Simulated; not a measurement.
# Pd4Se4, LDA with spin-orbit coupling: a self-consistent calculation at fixed positions

Program: an electronic-structure code (development build), plane waves with its own PAW datasets. The cell is a known structure type with other elements put in, at an estimated volume. It was generated, and needn't be a real material.

## Input

Lengths are in Å, energies in eV and positions fractional. Keys for the starting density, mixing and convergence are left out.

```yaml
crystal:
  lattice:
    - [0.0, 6.088666, 0.0]
    - [-1.757649, 3.044333, 6.143622]
    - [1.757649, 3.044333, 6.143622]
  atoms:
    - { symbol: Pd, position: [0.0, 0.0, 0.0], spin: 1, spin_axis: [0.24832, 0.4301, 0.86796] }
    - { symbol: Pd, position: [0.5, 0.5, 0.5], spin: 1, spin_axis: [0.24832, 0.4301, 0.86796] }
    - { symbol: Pd, position: [0.25, 0.75, 0.75], spin: 1, spin_axis: [0.24832, 0.4301, 0.86796] }
    - { symbol: Pd, position: [0.75, 0.25, 0.25], spin: 1, spin_axis: [0.24832, 0.4301, 0.86796] }
    - { symbol: Se, position: [0.208335, 0.125005, 0.124995] }
    - { symbol: Se, position: [0.708335, 0.625005, 0.624995] }
    - { symbol: Se, position: [0.291665, 0.375005, 0.374995] }
    - { symbol: Se, position: [0.791665, 0.875005, 0.874995] }
kpoints:
  mp_grid: { grid: [4, 5, 5], shift: [0.5, 0.5, 0.5] }
magnetization:
  noncollinear: true
  spin_orbit: true
scf:
  occupations: { method: fermi_dirac, width: 0.0108 }
hamiltonian:
  pseudopotentials: { kind: paw_fr }
  xc: lda
basis:
  ecutwfc: 420
```

## Result

- Free energy: -48921.6829 eV per cell, -6115.2104 eV per atom (its zero depends on the PAW datasets)
- Energy extrapolated to zero smearing: -48921.6824 eV per cell
- Valence electrons: 136
- k-points at the start of the run: 50
- Spin: spinor wavefunctions, with every site's spin moment under 0.01 μB

Electrons near each atom are the smooth valence density's integral over a sphere (radii in Å: Pd 1.40, Se 1.40). The spheres may overlap, only waves up to 11 Å⁻¹ are summed, and the values aren't ionic charges.

| Atom | Electrons |
|---|---|
| Pd 1 | 17.53 |
| Pd 2 | 17.53 |
| Pd 3 | 17.53 |
| Pd 4 | 17.53 |
| Se 5 | 15.26 |
| Se 6 | 15.26 |
| Se 7 | 15.26 |
| Se 8 | 15.26 |

Long-wave Fourier components of the smooth valence density, as the integral over the cell of the density times exp(-iG·r), in electrons:

| h k l | d, Å | Re | Im |
|---|---|---|---|
| 0 2 2 | 3.072 | 3.42 | 0.00 |
| 1 0 1 | 3.044 | 25.1 | 0.00 |
| 1 1 0 | 3.044 | 25.1 | 0.00 |
| 2 1 1 | 3.044 | 25.1 | 0.00 |
| 1 0 -1 | 2.728 | 35.2 | 0.00 |
| 1 1 2 | 2.728 | -35.2 | 0.00 |
| 1 2 1 | 2.728 | -35.2 | 0.00 |
| 1 -1 0 | 2.728 | 35.2 | 0.00 |
| 2 0 0 | 2.728 | -35.2 | 0.00 |
| 2 2 2 | 2.728 | 35.2 | 0.00 |
| 1 2 3 | 2.162 | 49.8 | 0.00 |
| 1 3 2 | 2.162 | 49.8 | 0.00 |
| 1 -2 -1 | 2.162 | 49.8 | 0.00 |
| 1 -1 -2 | 2.162 | 49.8 | 0.00 |

This state isn't known to be the ground state.
